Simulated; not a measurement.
# C2Ti2O6, a composed functional: a self-consistent calculation at fixed positions

Program: an electronic-structure code (development build), plane waves with its own PAW datasets. The cell is a known structure type with other elements put in, at an estimated volume. It was generated, and needn't be a real material.

## Input

Lengths are in Å, energies in eV and positions fractional. Keys for the starting density, mixing and convergence are left out.

```yaml
crystal:
  lattice:
    - [2.337742, 4.049087, 0.0]
    - [-2.337742, 4.049087, 0.0]
    - [-2.337742, 1.349692, 4.285084]
  atoms:
    - { symbol: C, position: [0.35986, 0.28028, 0.07958] }
    - { symbol: C, position: [0.64014, 0.71972, 0.92042] }
    - { symbol: Ti, position: [0.1459, 0.7082, 0.4377] }
    - { symbol: Ti, position: [0.8541, 0.2918, 0.5623] }
    - { symbol: O, position: [0.5649, 0.21076, 0.73725] }
    - { symbol: O, position: [0.22434, 0.82765, 0.73725] }
    - { symbol: O, position: [0.94801, 0.48709, 0.73725] }
    - { symbol: O, position: [0.4351, 0.78924, 0.26275] }
    - { symbol: O, position: [0.77566, 0.17235, 0.26275] }
    - { symbol: O, position: [0.05199, 0.51291, 0.26275] }
kpoints:
  mp_grid: { grid: [3, 3, 3], shift: [0, 0, 0] }
magnetization:
  spin_polarized: false
scf:
  occupations: { method: fermi_dirac }
hamiltonian:
  pseudopotentials: { kind: paw }
  xc:
    exchange: pbe
    correlation: pbe
    exx: { coeff: 0.195, omega: 0.195 }
basis:
  ecutwfc: 420
```

## Result

The hybrid ran on the mesh above. Its free energy and density were then corrected to a 5×5×4 mesh, by adding the change that a PBE run showed between the two meshes.

- Free energy: -8892.3650 eV per cell, -889.2365 eV per atom (its zero depends on the PAW datasets)
- Valence electrons: 68
- k-points at the start of the run: 6
- Spin: not polarised

Electrons near each atom are the smooth valence density's integral over a sphere (radii in Å: C 1.06, Ti 1.40, O 0.95). The spheres may overlap, only waves up to 11 Å⁻¹ are summed, and the values aren't ionic charges.

| Atom | Electrons |
|---|---|
| C 1 | 3.08 |
| C 2 | 3.08 |
| Ti 3 | 13.92 |
| Ti 4 | 13.92 |
| O 5 | 5.87 |
| O 6 | 5.87 |
| O 7 | 5.87 |
| O 8 | 5.87 |
| O 9 | 5.87 |
| O 10 | 5.87 |

Long-wave Fourier components of the smooth valence density, as its integral over the cell times exp(-iG·r), in electrons:

| h k l | d, Å | Re | Im |
|---|---|---|---|
| 0 0 1 | 4.285 | -14.2 | 0.00 |
| 0 1 1 | 3.862 | 9.05 | 0.00 |
| 1 0 0 | 3.862 | 9.05 | 0.00 |
| 1 1 0 | 3.862 | 9.05 | 0.00 |
| 1 1 1 | 3.426 | -7.76 | 0.00 |
| 0 1 0 | 3.426 | -7.76 | 0.00 |
| 1 0 -1 | 3.426 | -7.76 | 0.00 |
| 0 1 2 | 2.517 | -11.6 | 0.00 |
| 1 0 1 | 2.517 | -11.6 | 0.00 |
| 1 1 -1 | 2.517 | -11.6 | 0.00 |
| 1 2 1 | 2.338 | 3.68 | 0.00 |
| 1 -1 -1 | 2.338 | 3.68 | 0.00 |
| 2 1 0 | 2.338 | 3.68 | 0.00 |
| 0 1 -1 | 2.171 | -1.79 | 0.00 |

This state isn't known to be the ground state.
